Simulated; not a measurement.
# RbF2H, a composed functional: a self-consistent calculation at fixed positions

Program: an electronic-structure code (development build), plane waves with its own PAW datasets. The cell is a known structure type with other elements put in, at an estimated volume, with no exact symmetry. It was generated, and needn't be a real material.

## Input

Lengths are in Å, energies in eV and positions fractional. Keys for the starting density, mixing and convergence are left out.

```yaml
crystal:
  lattice:
    - [0.00419807, -2.14781081, 3.35507312]
    - [1.36531616, -1.63173276, -3.34078701]
    - [5.89445758, -0.0129567, -0.00084042]
  atoms:
    - { symbol: Rb, position: [0.973931, 0.957674, 0.97563] }
    - { symbol: F, position: [0.609222, 0.161648, 0.277738] }
    - { symbol: F, position: [0.374583, 0.820651, 0.760048] }
    - { symbol: H, position: [0.51749, 0.962511, 0.506627] }
kpoints:
  mp_grid: { grid: [5, 6, 4], shift: [0.0, 0.0, 0.5] }
magnetization:
  spin_polarized: false
scf:
  occupations: { method: fermi_dirac, width: 0.0286 }
  lower_state_search: "off"
hamiltonian:
  pseudopotentials: { kind: paw }
  xc: { exchange: { slater: 0.27, rpbe: 0.73 }, correlation: lyp }
basis:
  ecutwfc: 420
```

## Result

- Free energy: -4861.5042 eV per cell, -1215.3761 eV per atom (its zero depends on the PAW datasets)
- Energy extrapolated to zero smearing: -4861.5042 eV per cell
- Valence electrons: 24
- k-points at the start of the run: 60
- Spin: not polarised

Electrons near each atom are the smooth valence density's integral over a sphere (radii in Å: Rb 1.40, F 0.96, H 0.66). The spheres may overlap, only waves up to 11 Å⁻¹ are summed, and the values aren't ionic charges.

| Atom | Electrons |
|---|---|
| Rb 1 | 7.52 |
| F 2 | 6.68 |
| F 3 | 6.69 |
| H 4 | 0.57 |

Long-wave Fourier components of the smooth valence density, as the integral over the cell of the density times exp(-iG·r), in electrons:

| h k l | d, Å | Re | Im |
|---|---|---|---|
| 0 0 1 | 5.409 | 5.27 | 1.16 |
| 1 0 0 | 3.401 | -4.36 | 0.38 |
| 0 1 1 | 3.386 | -6.59 | 2.55 |
| 1 -1 0 | 3.347 | -6.70 | -0.25 |
| 1 0 1 | 3.195 | 12.9 | 0.77 |
| 0 1 0 | 3.173 | 10.2 | 1.60 |
| 1 -1 -1 | 3.165 | 9.09 | -0.71 |
| 0 0 2 | 2.705 | -6.25 | 3.50 |
| 1 0 -1 | 2.642 | -2.48 | -1.05 |
| 0 1 2 | 2.640 | -0.48 | 2.59 |
| 1 -1 1 | 2.607 | 1.01 | 0.39 |
| 1 0 2 | 2.371 | 8.33 | 0.20 |
| 1 -1 -2 | 2.365 | 10.6 | 0.89 |
| 0 1 -1 | 2.358 | 10.3 | 1.63 |

This state isn't known to be the ground state.
